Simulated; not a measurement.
# CaSnB2O6, r2SCAN: a self-consistent calculation at fixed positions

Program: an electronic-structure code (development build), plane waves with its own PAW datasets. The cell is a slab in vacuum. It was generated, and needn't be a real material.

## Input

Lengths are in Å, energies in eV and positions fractional. Keys for the starting density, mixing and convergence are left out.

```yaml
crystal:
  lattice:
    - [5.145051, 0.0, 0.0]
    - [2.584672, -4.30321, 0.0]
    - [0.0, 0.0, 16.884811]
  atoms:
    - { symbol: Ca, position: [0.975454, 0.924303, 0.042773] }
    - { symbol: Sn, position: [0.265989, 0.331547, 0.210468] }
    - { symbol: B, position: [0.909721, 0.969861, 0.277911] }
    - { symbol: B, position: [0.606987, 0.63499, 0.132768] }
    - { symbol: O, position: [0.632154, 0.247789, 0.277985] }
    - { symbol: O, position: [0.166674, 0.051413, 0.268191] }
    - { symbol: O, position: [0.969315, 0.674655, 0.270185] }
    - { symbol: O, position: [0.909431, 0.390944, 0.131608] }
    - { symbol: O, position: [0.325514, 0.606582, 0.133984] }
    - { symbol: O, position: [0.594709, 0.912464, 0.129804] }
kpoints:
  mp_grid: { grid: [4, 4, 1], shift: [0.0, 0.5, 0.0] }
magnetization:
  spin_polarized: false
scf:
  occupations: { method: gaussian, width: 0.1158 }
  lower_state_search: "off"
hamiltonian:
  pseudopotentials: { kind: paw }
  xc: r2scan
basis:
  ecutwfc: 500
```

## Result

- Free energy: -11588.5766 eV per cell, -1158.8577 eV per atom (its zero depends on the PAW datasets)
- Energy extrapolated to zero smearing: -11588.5587 eV per cell
- Valence electrons: 66
- k-points at the start of the run: 8
- Spin: not polarised

Electrons near each atom are the smooth valence density's integral over a sphere (radii in Å: Ca 1.40, Sn 1.40, B 1.15, O 0.95). The spheres may overlap, only waves up to 11 Å⁻¹ are summed, and the values aren't ionic charges.

| Atom | Electrons |
|---|---|
| Ca 1 | 8.30 |
| Sn 2 | 12.71 |
| B 3 | 4.61 |
| B 4 | 4.73 |
| O 5 | 5.83 |
| O 6 | 5.72 |
| O 7 | 5.96 |
| O 8 | 5.85 |
| O 9 | 5.82 |
| O 10 | 5.86 |

Long-wave Fourier components of the smooth valence density, as its integral over the cell times exp(-iG·r), in electrons:

| h k l | d, Å | Re | Im |
|---|---|---|---|
| 0 0 1 | 16.885 | 23.5 | -51.9 |
| 0 0 2 | 8.442 | -24.8 | -25.0 |
| 0 0 3 | 5.628 | -9.57 | 8.02 |
| 1 1 0 | 4.422 | -1.87 | 9.38 |
| 1 0 0 | 4.411 | 7.98 | -5.56 |
| 0 1 0 | 4.303 | 0.70 | -3.53 |
| 1 1 1 | 4.277 | 8.47 | 6.77 |
| 1 1 -1 | 4.277 | -5.88 | -3.41 |
| 1 0 1 | 4.267 | -3.31 | -4.17 |
| 1 0 -1 | 4.267 | 9.98 | 3.55 |
| 0 0 4 | 4.221 | 5.86 | -4.44 |
| 0 1 1 | 4.170 | -5.48 | 6.47 |
| 0 1 -1 | 4.170 | 7.48 | 1.57 |
| 1 1 2 | 3.917 | 8.04 | -0.45 |

This state isn't known to be the ground state.
